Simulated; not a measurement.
# Zn2GaSeS4, a composed functional: a self-consistent calculation at fixed positions

Program: an electronic-structure code (development build), plane waves with its own PAW datasets. The cell is a known structure type with other elements put in, then strained and with its atoms displaced. It was generated, and needn't be a real material.

## Input

Lengths are in Å, energies in eV and positions fractional. Keys for the starting density, mixing and convergence are left out.

```yaml
crystal:
  lattice:
    - [-0.014477, 5.493435, -0.005265]
    - [5.492964, -0.014477, 0.005588]
    - [2.733727, 2.744676, -5.422862]
  atoms:
    - { symbol: Zn, position: [0.769827, 0.262784, 0.480207] }
    - { symbol: Zn, position: [0.267806, 0.703947, 0.502907] }
    - { symbol: Ga, position: [0.965493, 0.989983, 0.992954] }
    - { symbol: Se, position: [0.507633, 0.465306, 0.992928] }
    - { symbol: S, position: [0.608701, 0.639398, 0.239073] }
    - { symbol: S, position: [0.414765, 0.894353, 0.747199] }
    - { symbol: S, position: [0.106224, 0.102739, 0.270552] }
    - { symbol: S, position: [0.861192, 0.389999, 0.750702] }
kpoints:
  mp_grid: { grid: [4, 4, 4], shift: [0.0, 0.0, 0.5] }
magnetization:
  spin_polarized: false
scf:
  occupations: { method: fermi_dirac }
  lower_state_search: "off"
hamiltonian:
  pseudopotentials: { kind: paw }
  xc: { exchange: pbe, correlation: lyp }
basis:
  ecutwfc: 420
```

## Result

- Free energy: -19503.0014 eV per cell, -2437.8752 eV per atom (its zero depends on the PAW datasets)
- Energy extrapolated to zero smearing: -19502.9440 eV per cell
- Valence electrons: 77
- k-points at the start of the run: 32
- Spin: not polarised

Electrons near each atom are the smooth valence density's integral over a sphere (radii in Å: Zn 1.40, Ga 1.40, Se 1.40, S 1.32). The spheres may overlap, only waves up to 11 Å⁻¹ are summed, and the values aren't ionic charges.

| Atom | Electrons |
|---|---|
| Zn 1 | 11.48 |
| Zn 2 | 11.47 |
| Ga 3 | 12.10 |
| Se 4 | 15.28 |
| S 5 | 5.59 |
| S 6 | 5.36 |
| S 7 | 5.41 |
| S 8 | 5.61 |

Long-wave Fourier components of the smooth valence density, as its integral over the cell times exp(-iG·r), in electrons:

| h k l | d, Å | Re | Im |
|---|---|---|---|
| 0 0 1 | 5.423 | 3.90 | 0.06 |
| 1 0 1 | 4.904 | -3.13 | 2.32 |
| 0 1 0 | 4.904 | -5.05 | -1.99 |
| 1 0 0 | 4.897 | -3.64 | 4.14 |
| 0 1 1 | 4.896 | 0.24 | -2.08 |
| 1 -1 0 | 3.894 | 4.00 | 2.82 |
| 1 1 1 | 3.874 | 2.78 | 3.05 |
| 1 -1 1 | 3.167 | 37.0 | -14.8 |
| 1 -1 -1 | 3.159 | 35.6 | 4.29 |
| 1 1 0 | 3.152 | 36.6 | -6.99 |
| 1 1 2 | 3.152 | 37.1 | 19.0 |
| 0 1 -1 | 3.023 | 1.64 | -0.84 |
| 1 0 2 | 3.023 | -3.21 | 2.48 |
| 1 0 -1 | 3.017 | -3.09 | 3.69 |

This state isn't known to be the ground state.
